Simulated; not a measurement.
# CaCN2, BLYP: a self-consistent calculation at fixed positions

Program: an electronic-structure code (development build), plane waves with its own PAW datasets. The cell is disordered. It was generated, and needn't be a real material.

## Input

Lengths are in Å, energies in eV and positions fractional. Keys for the starting density, mixing and convergence are left out.

```yaml
crystal:
  lattice:
    - [4.264581, 0.019866, 0.538384]
    - [-0.150671, 3.525808, -0.194415]
    - [0.462453, 0.00267, 4.023015]
  atoms:
    - { symbol: Ca, position: [0.68458, 0.409425, 0.864616] }
    - { symbol: C, position: [0.045693, 0.1947, 0.272112] }
    - { symbol: "N", position: [0.140213, 0.698284, 0.153484] }
    - { symbol: "N", position: [0.162431, 0.916393, 0.63682] }
kpoints:
  mp_grid: { grid: [4, 5, 5], shift: [0.0, 0.0, 0.5] }
magnetization:
  spin_polarized: false
scf:
  occupations: { method: fermi_dirac, width: 0.0167 }
  lower_state_search: "off"
hamiltonian:
  pseudopotentials: { kind: paw }
  xc: blyp
basis:
  ecutwfc: 420
```

## Result

- Free energy: -2838.8400 eV per cell, -709.7100 eV per atom (its zero depends on the PAW datasets)
- Energy extrapolated to zero smearing: -2838.8397 eV per cell
- Valence electrons: 24
- k-points at the start of the run: 51
- Spin: not polarised

Electrons near each atom are the smooth valence density's integral over a sphere (radii in Å: Ca 1.40, C 1.06, N 1.02). The spheres may overlap, only waves up to 11 Å⁻¹ are summed, and the values aren't ionic charges.

| Atom | Electrons |
|---|---|
| Ca 1 | 8.39 |
| C 2 | 3.32 |
| N 3 | 4.52 |
| N 4 | 4.39 |

Long-wave Fourier components of the smooth valence density, as the integral over the cell of the density times exp(-iG·r), in electrons:

| h k l | d, Å | Re | Im |
|---|---|---|---|
| 1 0 0 | 4.173 | 4.78 | -1.00 |
| 0 0 1 | 3.929 | 3.71 | 2.12 |
| 0 1 0 | 3.526 | -2.40 | -0.47 |
| 1 0 1 | 3.271 | -6.45 | -0.38 |
| 1 -1 0 | 2.736 | -2.51 | -7.56 |
| 0 1 -1 | 2.692 | -6.67 | 0.22 |
| 1 1 0 | 2.653 | 8.44 | -3.56 |
| 1 0 -1 | 2.574 | 2.28 | 6.80 |
| 0 1 1 | 2.562 | -3.60 | -1.85 |
| 1 -1 1 | 2.482 | 4.14 | -1.42 |
| 1 1 1 | 2.323 | 4.78 | 3.82 |
| 1 1 -1 | 2.092 | -0.97 | -2.36 |
| 2 0 0 | 2.087 | -2.84 | -6.86 |
| 1 -1 -1 | 2.066 | -6.38 | -2.29 |

This state isn't known to be the ground state.
